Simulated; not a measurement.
# O10La3Re2, PBE: a self-consistent calculation at fixed positions

Program: an electronic-structure code (development build), plane waves with its own PAW datasets. The cell is disordered. It was generated, and needn't be a real material.

## Input

Lengths are in Å, energies in eV and positions fractional. Keys for the starting density, mixing and convergence are left out.

```yaml
crystal:
  lattice:
    - [5.817985, -0.702565, -0.767538]
    - [-1.294043, 5.986492, 0.859227]
    - [0.77315, -0.174376, 6.317639]
  atoms:
    - { symbol: O, position: [0.383813, 0.456051, 0.854448] }
    - { symbol: O, position: [0.737345, 0.299682, 0.941103] }
    - { symbol: O, position: [0.760838, 0.475763, 0.713791] }
    - { symbol: O, position: [0.073186, 0.408289, 0.719562] }
    - { symbol: La, position: [0.401843, 0.084947, 0.694117] }
    - { symbol: La, position: [0.92464, 0.984028, 0.051077] }
    - { symbol: O, position: [0.491876, 0.751725, 0.9291] }
    - { symbol: O, position: [0.053053, 0.249957, 0.47787] }
    - { symbol: O, position: [0.32398, 0.858133, 0.086562] }
    - { symbol: O, position: [0.656648, 0.563336, 0.978277] }
    - { symbol: La, position: [0.458892, 0.628707, 0.448385] }
    - { symbol: Re, position: [0.025401, 0.513566, 0.139538] }
    - { symbol: Re, position: [0.457144, 0.212621, 0.201307] }
    - { symbol: O, position: [0.828431, 0.769569, 0.707533] }
    - { symbol: O, position: [0.908229, 0.899922, 0.457799] }
kpoints:
  mp_grid: { grid: [3, 3, 3], shift: [0.5, 0.0, 0.5] }
magnetization:
  spin_polarized: false
scf:
  occupations: { method: fermi_dirac }
  lower_state_search: "off"
hamiltonian:
  pseudopotentials: { kind: paw }
  xc: pbe
basis:
  ecutwfc: 420
```

## Result

- Free energy: -46131.7831 eV per cell, -3075.4522 eV per atom (its zero depends on the PAW datasets)
- Energy extrapolated to zero smearing: -46131.5610 eV per cell
- Valence electrons: 123
- k-points at the start of the run: 14
- Spin: not polarised

Electrons near each atom are the smooth valence density's integral over a sphere (radii in Å: O 0.95, La 1.40, Re 1.40). The spheres may overlap, only waves up to 11 Å⁻¹ are summed, and the values aren't ionic charges.

| Atom | Electrons |
|---|---|
| O 1 | 5.45 |
| O 2 | 5.58 |
| O 3 | 5.44 |
| O 4 | 5.33 |
| La 5 | 8.20 |
| La 6 | 8.23 |
| O 7 | 5.50 |
| O 8 | 5.33 |
| O 9 | 5.54 |
| O 10 | 5.49 |
| La 11 | 8.21 |
| Re 12 | 13.17 |
| Re 13 | 13.31 |
| O 14 | 5.43 |
| O 15 | 5.43 |

Long-wave Fourier components of the smooth valence density, as the integral over the cell of the density times exp(-iG·r), in electrons:

| h k l | d, Å | Re | Im |
|---|---|---|---|
| 0 0 1 | 6.342 | 18.3 | 1.03 |
| 0 1 0 | 5.795 | -13.8 | -4.24 |
| 1 0 0 | 5.559 | -4.45 | 2.02 |
| 1 -1 0 | 4.936 | 2.90 | -4.68 |
| 0 1 1 | 4.482 | -9.92 | -5.03 |
| 1 0 1 | 4.232 | -14.8 | 1.08 |
| 1 0 -1 | 4.130 | 2.49 | 5.09 |
| 0 1 -1 | 4.100 | -2.82 | 7.27 |
| 1 -1 -1 | 4.002 | -9.41 | -13.7 |
| 1 -1 1 | 3.797 | -14.6 | 0.30 |
| 1 1 0 | 3.466 | -8.18 | -2.82 |
| 0 0 2 | 3.171 | 2.73 | -10.3 |
| 1 1 1 | 3.133 | 14.2 | -3.00 |
| 1 -2 0 | 3.025 | 16.6 | -14.5 |

This state isn't known to be the ground state.
